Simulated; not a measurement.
# O2CH, r2SCAN: a self-consistent calculation at fixed positions

Program: an electronic-structure code (development build), plane waves with its own PAW datasets. The system is an isolated atom, molecule or cluster in a periodic box.

## Input

Lengths are in Å, energies in eV and positions fractional. Keys for the starting density, mixing and convergence are left out.

```yaml
crystal:
  lattice:
    - [9.195041, 0.0, 0.0]
    - [0.0, 8.799514, 0.0]
    - [0.0, 0.0, 10.191066]
  atoms:
    - { symbol: O, position: [0.583930462, 0.566348392, 0.475040937] }
    - { symbol: C, position: [0.525457697, 0.433651608, 0.542754831], spin: 1.0 }
    - { symbol: O, position: [0.416069538, 0.452643988, 0.61655931] }
    - { symbol: H, position: [0.560979375, 0.553854257, 0.38344069] }
kpoints:
  mp_grid: { grid: [1, 1, 1], shift: [0.0, 0.0, 0.0] }
magnetization:
  spin_polarized: true
scf:
  occupations: { method: fermi_dirac, width: 0.0609 }
hamiltonian:
  pseudopotentials: { kind: paw }
  xc: r2scan
basis:
  ecutwfc: 500
```

## Result

- Free energy: -1400.5676 eV per cell, -350.1419 eV per atom (its zero depends on the PAW datasets)
- Energy extrapolated to zero smearing: -1400.5676 eV per cell
- Valence electrons: 17
- k-points at the start of the run: 1
- Spin: collinear
- Total spin moment of the cell: about 1.0 μB

Electrons near each atom are the smooth valence density's integral over a sphere (radii in Å: O 0.95, C 1.06, H 0.66). The spheres may overlap, only waves up to 11 Å⁻¹ are summed, and the values aren't ionic charges. The spin moments are the program's own, from other spheres that don't overlap.

| Atom | Electrons | Spin moment, μB |
|---|---|---|
| O 1 | 5.89 | 0.09 |
| C 2 | 4.49 | 0.17 |
| O 3 | 5.79 | 0.14 |
| H 4 | 1.05 | 0.00 |

Long-wave Fourier components of the smooth valence density, as its integral over the cell times exp(-iG·r), in electrons:

| h k l | d, Å | Re | Im |
|---|---|---|---|
| 0 0 1 | 10.191 | -14.5 | 3.58 |
| 1 0 0 | 9.195 | -14.5 | 0.85 |
| 0 1 0 | 8.800 | -15.0 | -0.54 |
| 1 0 1 | 6.827 | 14.8 | -4.51 |
| 1 0 -1 | 6.827 | 9.87 | 1.58 |
| 0 1 1 | 6.660 | 14.7 | -3.17 |
| 0 1 -1 | 6.660 | 10.7 | 3.31 |
| 1 1 0 | 6.357 | 10.9 | -0.05 |
| 1 -1 0 | 6.357 | 14.6 | -1.18 |
| 1 1 1 | 5.394 | -13.2 | 3.49 |
| 1 1 -1 | 5.394 | -5.30 | -1.47 |
| 1 -1 1 | 5.394 | -13.0 | 4.39 |
| 1 -1 -1 | 5.394 | -11.9 | -1.67 |
| 0 0 2 | 5.096 | 8.61 | -4.64 |

This state isn't known to be the ground state.
